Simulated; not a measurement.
# Fe6Pt4Si6, r2SCAN: a self-consistent calculation at fixed positions

Program: an electronic-structure code (development build), plane waves with its own PAW datasets. The cell is a known structure type with other elements put in, at an estimated volume. It was generated, and needn't be a real material.

## Input

Lengths are in Å, energies in eV and positions fractional. Keys for the starting density, mixing and convergence are left out.

```yaml
crystal:
  lattice:
    - [4.624053, 0.0, 0.0]
    - [-1.225555, 6.168615, 0.0]
    - [-2.045312, -1.905483, 6.911315]
  atoms:
    - { symbol: Fe, position: [0.0379, 0.29782, 0.41027] }
    - { symbol: Fe, position: [0.9621, 0.70218, 0.58973] }
    - { symbol: Fe, position: [0.13449, 0.31956, 0.05623] }
    - { symbol: Fe, position: [0.86551, 0.68044, 0.94377] }
    - { symbol: Fe, position: [0.36147, 0.02378, 0.22702] }
    - { symbol: Fe, position: [0.63853, 0.97622, 0.77298] }
    - { symbol: Pt, position: [0.0633, 0.6522, 0.2757] }
    - { symbol: Pt, position: [0.9367, 0.3478, 0.7243] }
    - { symbol: Pt, position: [0.4058, 0.6734, 0.0383] }
    - { symbol: Pt, position: [0.5942, 0.3266, 0.9617] }
    - { symbol: Si, position: [0.2808, 0.0509, 0.5372] }
    - { symbol: Si, position: [0.7192, 0.9491, 0.4628] }
    - { symbol: Si, position: [0.5428, 0.4147, 0.3476] }
    - { symbol: Si, position: [0.4572, 0.5853, 0.6524] }
    - { symbol: Si, position: [0.8222, 0.0191, 0.1174] }
    - { symbol: Si, position: [0.1778, 0.9809, 0.8826] }
kpoints:
  mp_grid: { grid: [4, 3, 3], shift: [0.0, 0.5, 0.0] }
magnetization:
  spin_polarized: false
scf:
  occupations: { method: fermi_dirac, width: 0.0222 }
  lower_state_search: "off"
hamiltonian:
  pseudopotentials: { kind: paw }
  xc: r2scan
basis:
  ecutwfc: 500
```

## Result

- Free energy: -80894.9590 eV per cell, -5055.9349 eV per atom (its zero depends on the PAW datasets)
- Energy extrapolated to zero smearing: -80894.9475 eV per cell
- Valence electrons: 192
- k-points at the start of the run: 19
- Spin: not polarised

Electrons near each atom are the smooth valence density's integral over a sphere (radii in Å: Fe 1.40, Pt 1.40, Si 1.40). The spheres may overlap, only waves up to 11 Å⁻¹ are summed, and the values aren't ionic charges.

| Atom | Electrons |
|---|---|
| Fe 1 | 16.33 |
| Fe 2 | 16.33 |
| Fe 3 | 16.73 |
| Fe 4 | 16.73 |
| Fe 5 | 16.48 |
| Fe 6 | 16.48 |
| Pt 7 | 17.27 |
| Pt 8 | 17.27 |
| Pt 9 | 17.52 |
| Pt 10 | 17.52 |
| Si 11 | 3.83 |
| Si 12 | 3.83 |
| Si 13 | 3.66 |
| Si 14 | 3.66 |
| Si 15 | 3.98 |
| Si 16 | 3.98 |

Long-wave Fourier components of the smooth valence density, as its integral over the cell times exp(-iG·r), in electrons:

| h k l | d, Å | Re | Im |
|---|---|---|---|
| 0 0 1 | 6.911 | 28.3 | 0.00 |
| 0 1 0 | 5.947 | -18.4 | 0.00 |
| 0 1 -1 | 5.250 | -10.1 | 0.00 |
| 1 0 -1 | 4.329 | 10.8 | 0.00 |
| 1 0 0 | 4.289 | 26.2 | 0.00 |
| 1 -1 0 | 4.018 | -26.2 | 0.00 |
| 0 1 1 | 4.011 | -8.43 | 0.00 |
| 1 -1 -1 | 3.680 | 14.9 | 0.00 |
| 0 0 2 | 3.456 | 6.09 | 0.00 |
| 0 1 -2 | 3.407 | -37.5 | 0.00 |
| 1 1 -1 | 3.344 | 14.6 | 0.00 |
| 1 -1 1 | 3.299 | 2.59 | 0.00 |
| 1 0 -2 | 3.258 | 14.4 | 0.00 |
| 1 0 1 | 3.207 | -62.7 | 0.00 |

This state isn't known to be the ground state.
